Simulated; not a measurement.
# SnLiMgPd, r2SCAN with spin-orbit coupling: a self-consistent calculation at fixed positions

Program: an electronic-structure code (development build), plane waves with its own PAW datasets. The cell matches entry 7221473 of the Crystallography Open Database, at 1.005 times its volume per atom.

## Input

Lengths are in Å, energies in eV and positions fractional. Keys for the starting density, mixing and convergence are left out.

```yaml
crystal:
  lattice:
    - [0.0, 3.215179, 3.215179]
    - [3.215179, 0.0, 3.215179]
    - [3.215179, 3.215179, 0.0]
  atoms:
    - { symbol: Sn, position: [0.0, 0.0, 0.0] }
    - { symbol: Li, position: [0.75, 0.75, 0.75] }
    - { symbol: Mg, position: [0.5, 0.5, 0.5] }
    - { symbol: Pd, position: [0.25, 0.25, 0.25], spin: 1, spin_axis: [0.70711, 0.70711, 0.0] }
kpoints:
  mp_grid: { grid: [5, 5, 5], shift: [0.0, 0.0, 0.0] }
magnetization:
  noncollinear: true
  spin_orbit: true
scf:
  occupations: { method: fermi_dirac, width: 0.1308 }
hamiltonian:
  pseudopotentials: { kind: paw_fr }
  xc: r2scan
basis:
  ecutwfc: 500
```

## Result

- Free energy: -15140.8073 eV per cell, -3785.2018 eV per atom (its zero depends on the PAW datasets)
- Energy extrapolated to zero smearing: -15140.7835 eV per cell
- Valence electrons: 45
- k-points at the start of the run: 45
- Spin: spinor wavefunctions, with every site's spin moment under 0.01 μB

Electrons near each atom are the smooth valence density's integral over a sphere (radii in Å: Sn 1.40, Li 1.40, Mg 1.40, Pd 1.40). The spheres may overlap, only waves up to 11 Å⁻¹ are summed, and the values aren't ionic charges.

| Atom | Electrons |
|---|---|
| Sn 1 | 12.38 |
| Li 2 | 2.86 |
| Mg 3 | 9.00 |
| Pd 4 | 17.43 |

Long-wave Fourier components of the smooth valence density, as its integral over the cell times exp(-iG·r), in electrons:

| h k l | d, Å | Re | Im |
|---|---|---|---|
| 0 0 1 | 3.713 | 1.87 | -11.4 |
| 0 1 0 | 3.713 | 1.87 | -11.4 |
| 1 0 0 | 3.713 | 1.87 | -11.4 |
| 1 1 1 | 3.713 | 1.87 | 11.4 |
| 0 1 1 | 3.215 | 1.71 | 0.00 |
| 1 0 1 | 3.215 | 1.71 | 0.00 |
| 1 1 0 | 3.215 | 1.71 | 0.00 |
| 0 1 -1 | 2.273 | 22.6 | 0.00 |
| 1 0 -1 | 2.273 | 22.6 | 0.00 |
| 1 1 2 | 2.273 | 22.6 | 0.00 |
| 1 2 1 | 2.273 | 22.6 | 0.00 |
| 1 -1 0 | 2.273 | 22.6 | 0.00 |
| 2 1 1 | 2.273 | 22.6 | 0.00 |
| 0 1 2 | 1.939 | -0.67 | 5.53 |

This state isn't known to be the ground state.
